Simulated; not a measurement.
# Pd2Tb, PBE: a self-consistent calculation at fixed positions

Program: an electronic-structure code (development build), plane waves with its own PAW datasets. The cell is a known structure type with other elements put in, then strained and with its atoms displaced. It was generated, and needn't be a real material.

## Input

Lengths are in Å, energies in eV and positions fractional. Keys for the starting density, mixing and convergence are left out.

```yaml
crystal:
  lattice:
    - [-0.02132, 3.639727, -0.001248]
    - [3.565464, -0.02132, 0.021073]
    - [1.746349, 1.810727, -4.275714]
  atoms:
    - { symbol: Pd, position: [0.363849, 0.361948, 0.29657] }
    - { symbol: Pd, position: [0.633946, 0.703002, 0.68167] }
    - { symbol: Tb, position: [0.067175, 0.018227, 0.989001] }
kpoints:
  mp_grid: { grid: [5, 5, 4], shift: [0.0, 0.5, 0.0] }
magnetization:
  spin_polarized: false
scf:
  occupations: { method: fermi_dirac }
  lower_state_search: "off"
hamiltonian:
  pseudopotentials: { kind: paw }
  xc: pbe
basis:
  ecutwfc: 420
```

## Result

- Free energy: -23885.7442 eV per cell, -7961.9147 eV per atom (its zero depends on the PAW datasets)
- Energy extrapolated to zero smearing: -23885.3187 eV per cell
- Valence electrons: 55
- k-points at the start of the run: 51
- Spin: not polarised

Electrons near each atom are the smooth valence density's integral over a sphere (radii in Å: Pd 1.40, Tb 1.40). The spheres may overlap, only waves up to 11 Å⁻¹ are summed, and the values aren't ionic charges.

| Atom | Electrons |
|---|---|
| Pd 1 | 17.35 |
| Pd 2 | 17.37 |
| Tb 3 | 17.11 |

Long-wave Fourier components of the smooth valence density, as its integral over the cell times exp(-iG·r), in electrons:

| h k l | d, Å | Re | Im |
|---|---|---|---|
| 0 0 1 | 4.285 | 4.32 | 0.30 |
| 1 0 1 | 3.351 | -0.01 | -5.26 |
| 1 0 0 | 3.349 | -5.26 | -5.29 |
| 0 1 0 | 3.306 | 0.64 | 1.01 |
| 0 1 1 | 3.278 | -3.73 | 1.64 |
| 1 -1 0 | 2.562 | 28.9 | 1.05 |
| 1 1 1 | 2.532 | 28.7 | -7.08 |
| 1 0 2 | 2.248 | 25.6 | -0.01 |
| 1 0 -1 | 2.247 | 24.0 | -5.17 |
| 0 1 -1 | 2.243 | 25.3 | -6.24 |
| 0 1 2 | 2.217 | 24.7 | -0.88 |
| 1 -1 1 | 2.208 | -0.48 | -4.64 |
| 1 -1 -1 | 2.190 | 5.80 | -3.49 |
| 1 1 0 | 2.188 | 1.83 | -3.30 |

This state isn't known to be the ground state.
